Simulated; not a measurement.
# Sr4Cl8, a composed functional: a self-consistent calculation at fixed positions

Program: an electronic-structure code (development build), plane waves with its own PAW datasets. The cell is strained, with displaced atoms. It was generated, and needn't be a real material.

## Input

Lengths are in Å, energies in eV and positions fractional. Keys for the starting density, mixing and convergence are left out.

```yaml
crystal:
  lattice:
    - [-3.413346, 3.403736, 6.815624]
    - [3.397008, -3.408296, 6.809735]
    - [3.403281, 3.40412, -0.005225]
  atoms:
    - { symbol: Sr, position: [0.985849, 0.024297, 0.02778] }
    - { symbol: Sr, position: [0.013355, 0.516951, 0.525282] }
    - { symbol: Sr, position: [0.504296, 0.008285, 0.499328] }
    - { symbol: Sr, position: [0.519374, 0.490582, 0.033458] }
    - { symbol: Cl, position: [0.108078, 0.121037, 0.467191] }
    - { symbol: Cl, position: [0.128135, 0.625907, 0.009133] }
    - { symbol: Cl, position: [0.636244, 0.112566, 0.013336] }
    - { symbol: Cl, position: [0.635457, 0.646854, 0.503317] }
    - { symbol: Cl, position: [0.376299, 0.367944, 0.495691] }
    - { symbol: Cl, position: [0.367236, 0.868434, 0.99844] }
    - { symbol: Cl, position: [0.865481, 0.381351, 0.982872] }
    - { symbol: Cl, position: [0.884256, 0.888842, 0.544161] }
kpoints:
  mp_grid: { grid: [3, 3, 4], shift: [0.5, 0.5, 0.5] }
magnetization:
  spin_polarized: false
scf:
  occupations: { method: cold, width: 0.0237 }
  lower_state_search: "off"
hamiltonian:
  pseudopotentials: { kind: paw }
  xc: { exchange: { slater: 0.7, b88: 0.3 }, correlation: pbe }
basis:
  ecutwfc: 420
```

## Result

- Free energy: -22166.6153 eV per cell, -1847.2179 eV per atom (its zero depends on the PAW datasets)
- Energy extrapolated to zero smearing: -22166.6153 eV per cell
- Valence electrons: 96
- k-points at the start of the run: 18
- Spin: not polarised

Electrons near each atom are the smooth valence density's integral over a sphere (radii in Å: Sr 1.40, Cl 1.28). The spheres may overlap, only waves up to 11 Å⁻¹ are summed, and the values aren't ionic charges.

| Atom | Electrons |
|---|---|
| Sr 1 | 8.11 |
| Sr 2 | 8.02 |
| Sr 3 | 8.02 |
| Sr 4 | 8.02 |
| Cl 5 | 6.25 |
| Cl 6 | 6.23 |
| Cl 7 | 6.25 |
| Cl 8 | 6.22 |
| Cl 9 | 6.24 |
| Cl 10 | 6.20 |
| Cl 11 | 6.25 |
| Cl 12 | 6.24 |

Long-wave Fourier components of the smooth valence density, as its integral over the cell times exp(-iG·r), in electrons:

| h k l | d, Å | Re | Im |
|---|---|---|---|
| 1 0 0 | 7.870 | 1.22 | 2.13 |
| 0 1 0 | 7.861 | 1.37 | -0.43 |
| 1 1 0 | 6.813 | 1.19 | 1.23 |
| 1 -1 0 | 4.816 | -0.24 | 1.11 |
| 0 0 1 | 4.814 | 0.12 | -1.40 |
| 2 1 0 | 4.110 | 2.69 | 1.15 |
| 1 0 -1 | 4.108 | 1.41 | -0.44 |
| 0 1 -1 | 4.108 | 0.93 | -0.11 |
| 1 2 0 | 4.106 | 2.48 | -2.28 |
| 1 0 1 | 4.104 | -1.88 | 3.31 |
| 0 1 1 | 4.102 | -2.80 | -1.97 |
| 1 1 -1 | 3.935 | 25.3 | 0.82 |
| 2 0 0 | 3.935 | 22.9 | -1.60 |
| 0 2 0 | 3.930 | 23.6 | -2.88 |

This state isn't known to be the ground state.
